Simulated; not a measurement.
# CuBr3Rb, PBE +U: a self-consistent calculation at fixed positions

Program: an electronic-structure code (development build), plane waves with its own PAW datasets. The cell is a known structure type with other elements put in, at an estimated volume. It was generated, and needn't be a real material.

## Input

Lengths are in Å, energies in eV and positions fractional. Keys for the starting density, mixing and convergence are left out.

```yaml
crystal:
  lattice:
    - [5.15332002, 0.0, 0.0]
    - [0.0, 5.15332002, 0.0]
    - [0.0, 0.0, 5.15332002]
  atoms:
    - { symbol: Cu, position: [0.0, 0.0, 0.0], spin: 1.0 }
    - { symbol: Br, position: [0.5, 0.0, 0.0] }
    - { symbol: Br, position: [0.0, 0.5, 0.0] }
    - { symbol: Br, position: [0.0, 0.0, 0.5] }
    - { symbol: Rb, position: [0.5, 0.5, 0.5] }
kpoints:
  mp_grid: { grid: [4, 4, 4], shift: [0.0, 0.0, 0.0] }
magnetization:
  spin_polarized: true
scf:
  occupations: { method: fermi_dirac }
hamiltonian:
  pseudopotentials: { kind: paw }
  xc: pbe
  hubbard:
    sites: [{ species: Cu, l: d, u_eff: 4.75 }]
    projectors: all-electron-ortho-atomic
basis:
  ecutwfc: 420
```

## Result

- Free energy: -18245.7088 eV per cell, -3649.1418 eV per atom (its zero depends on the PAW datasets)
- Energy extrapolated to zero smearing: -18245.6473 eV per cell
- Valence electrons: 49
- k-points at the start of the run: 10
- Spin: collinear, with every site's spin moment under 0.01 μB

Electrons near each atom are the smooth valence density's integral over a sphere (radii in Å: Cu 1.40, Br 1.40, Rb 1.40). The spheres may overlap, only waves up to 11 Å⁻¹ are summed, and the values aren't ionic charges.

| Atom | Electrons |
|---|---|
| Cu 1 | 18.35 |
| Br 2 | 6.10 |
| Br 3 | 6.10 |
| Br 4 | 6.10 |
| Rb 5 | 7.41 |

Eigenvalues of the Hubbard occupation matrices (spin up; spin down):

- Cu 1 3d: 0.94 0.94 1.00 1.00 1.00; 0.94 0.94 1.00 1.00 1.00

Long-wave Fourier components of the smooth valence density, as its integral over the cell times exp(-iG·r), in electrons:

| h k l | d, Å | Re | Im |
|---|---|---|---|
| 0 0 1 | 5.153 | 15.7 | 0.00 |
| 0 1 0 | 5.153 | 15.7 | 0.00 |
| 1 0 0 | 5.153 | 15.7 | 0.00 |
| 0 1 1 | 3.644 | 16.9 | 0.00 |
| 0 1 -1 | 3.644 | 16.9 | 0.00 |
| 1 0 1 | 3.644 | 16.9 | 0.00 |
| 1 0 -1 | 3.644 | 16.9 | 0.00 |
| 1 1 0 | 3.644 | 16.9 | 0.00 |
| 1 -1 0 | 3.644 | 16.9 | 0.00 |
| 1 1 1 | 2.975 | 1.95 | 0.00 |
| 1 1 -1 | 2.975 | 1.95 | 0.00 |
| 1 -1 1 | 2.975 | 1.95 | 0.00 |
| 1 -1 -1 | 2.975 | 1.95 | 0.00 |
| 0 0 2 | 2.577 | 22.9 | 0.00 |

This state isn't known to be the ground state.
